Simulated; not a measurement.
# Yb2S4Rb2, PBE: a self-consistent calculation at fixed positions

Program: an electronic-structure code (development build), plane waves with its own PAW datasets. The cell is disordered. It was generated, and needn't be a real material.

## Input

Lengths are in Å, energies in eV and positions fractional. Keys for the starting density, mixing and convergence are left out.

```yaml
crystal:
  lattice:
    - [5.703561, 0.396751, 1.037851]
    - [0.103388, 6.705418, 0.13608]
    - [-0.736878, 0.734931, 5.691954]
  atoms:
    - { symbol: Yb, position: [0.407313, 0.371473, 0.623125] }
    - { symbol: Yb, position: [0.329591, 0.121566, 0.173252] }
    - { symbol: S, position: [0.336556, 0.953247, 0.748211] }
    - { symbol: S, position: [0.84765, 0.191493, 0.097788] }
    - { symbol: S, position: [0.178194, 0.709129, 0.359301] }
    - { symbol: S, position: [0.98762, 0.395864, 0.390461] }
    - { symbol: Rb, position: [0.605586, 0.611334, 0.069145] }
    - { symbol: Rb, position: [0.843116, 0.981622, 0.599404] }
kpoints:
  mp_grid: { grid: [3, 3, 3], shift: [0.5, 0.0, 0.0] }
magnetization:
  spin_polarized: false
scf:
  occupations: { method: fermi_dirac }
  lower_state_search: "off"
hamiltonian:
  pseudopotentials: { kind: paw }
  xc: pbe
basis:
  ecutwfc: 420
```

## Result

- Free energy: -37738.5324 eV per cell, -4717.3166 eV per atom (its zero depends on the PAW datasets)
- Energy extrapolated to zero smearing: -37738.4397 eV per cell
- Valence electrons: 90
- k-points at the start of the run: 14
- Spin: not polarised

Electrons near each atom are the smooth valence density's integral over a sphere (radii in Å: Yb 1.40, S 1.32, Rb 1.40). The spheres may overlap, only waves up to 11 Å⁻¹ are summed, and the values aren't ionic charges.

| Atom | Electrons |
|---|---|
| Yb 1 | 22.03 |
| Yb 2 | 22.00 |
| S 3 | 5.28 |
| S 4 | 5.24 |
| S 5 | 5.28 |
| S 6 | 5.24 |
| Rb 7 | 7.54 |
| Rb 8 | 7.57 |

Long-wave Fourier components of the smooth valence density, as the integral over the cell of the density times exp(-iG·r), in electrons:

| h k l | d, Å | Re | Im |
|---|---|---|---|
| 0 1 0 | 6.616 | 4.02 | -26.5 |
| 1 0 0 | 5.782 | -22.0 | -24.3 |
| 0 0 1 | 5.719 | -7.51 | -7.52 |
| 0 1 1 | 4.663 | 8.91 | -7.23 |
| 1 1 0 | 4.536 | -7.97 | 7.65 |
| 1 -1 0 | 4.192 | 20.6 | -16.2 |
| 1 0 1 | 4.166 | -7.81 | -2.61 |
| 0 1 -1 | 4.054 | 14.0 | 13.2 |
| 1 0 -1 | 3.973 | 4.44 | 10.1 |
| 1 1 1 | 3.810 | -27.4 | -9.36 |
| 1 -1 -1 | 3.473 | 4.28 | -17.3 |
| 1 1 -1 | 3.343 | 10.1 | -37.4 |
| 0 2 0 | 3.308 | 3.68 | -2.52 |
| 1 -1 1 | 3.296 | -15.8 | 3.46 |

This state isn't known to be the ground state.
